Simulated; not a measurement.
# Se2B4Ir4, PBE: a self-consistent calculation at fixed positions

Program: an electronic-structure code (development build), plane waves with its own PAW datasets. The cell is a known structure type with other elements put in, then strained and with its atoms displaced. It was generated, and needn't be a real material.

## Input

Lengths are in Å, energies in eV and positions fractional. Keys for the starting density, mixing and convergence are left out.

```yaml
crystal:
  lattice:
    - [0.031723, 4.580524, 2.935172]
    - [0.003895, -4.555524, 2.896164]
    - [5.325368, 0.003366, -2.883983]
  atoms:
    - { symbol: Se, position: [0.992699, 0.000507, 0.99781] }
    - { symbol: Se, position: [0.753251, 0.250908, 0.499432] }
    - { symbol: B, position: [0.323298, 0.683534, 0.001066] }
    - { symbol: B, position: [0.6849, 0.332955, 0.001603] }
    - { symbol: B, position: [0.417675, 0.571266, 0.499881] }
    - { symbol: B, position: [0.07694, 0.927078, 0.506254] }
    - { symbol: Ir, position: [0.36328, 0.369508, 0.737038] }
    - { symbol: Ir, position: [0.631149, 0.626066, 0.261822] }
    - { symbol: Ir, position: [0.380359, 0.880419, 0.761896] }
    - { symbol: Ir, position: [0.114529, 0.624953, 0.238524] }
kpoints:
  mp_grid: { grid: [4, 4, 4], shift: [0.0, 0.5, 0.0] }
magnetization:
  spin_polarized: false
scf:
  occupations: { method: fermi_dirac }
  lower_state_search: "off"
hamiltonian:
  pseudopotentials: { kind: paw }
  xc: pbe
basis:
  ecutwfc: 420
```

## Result

- Free energy: -59301.2025 eV per cell, -5930.1203 eV per atom (its zero depends on the PAW datasets)
- Energy extrapolated to zero smearing: -59301.1518 eV per cell
- Valence electrons: 112
- k-points at the start of the run: 32
- Spin: not polarised

Electrons near each atom are the smooth valence density's integral over a sphere (radii in Å: Se 1.40, B 1.15, Ir 1.40). The spheres may overlap, only waves up to 11 Å⁻¹ are summed, and the values aren't ionic charges.

| Atom | Electrons |
|---|---|
| Se 1 | 14.64 |
| Se 2 | 14.64 |
| B 3 | 3.23 |
| B 4 | 3.22 |
| B 5 | 3.25 |
| B 6 | 3.25 |
| Ir 7 | 16.43 |
| Ir 8 | 16.37 |
| Ir 9 | 16.45 |
| Ir 10 | 16.45 |

Long-wave Fourier components of the smooth valence density, as its integral over the cell times exp(-iG·r), in electrons:

| h k l | d, Å | Re | Im |
|---|---|---|---|
| 0 0 1 | 5.343 | -0.13 | 0.18 |
| 1 -1 0 | 4.568 | -0.16 | 0.02 |
| 1 0 0 | 4.503 | -5.58 | -6.19 |
| 0 1 0 | 4.463 | -6.71 | 6.74 |
| 1 0 -1 | 4.457 | -7.48 | 7.11 |
| 0 1 -1 | 4.440 | -6.28 | -6.54 |
| 1 -1 1 | 3.482 | 14.5 | 0.49 |
| 1 -1 -1 | 3.462 | 17.4 | 0.04 |
| 1 1 -1 | 2.915 | -0.02 | 0.86 |
| 1 0 1 | 2.906 | 24.8 | -23.4 |
| 0 1 1 | 2.890 | 24.4 | 24.6 |
| 0 1 -2 | 2.871 | 24.0 | -24.5 |
| 1 0 -2 | 2.870 | 24.1 | 24.3 |
| 0 0 2 | 2.671 | -10.5 | 0.11 |

This state isn't known to be the ground state.
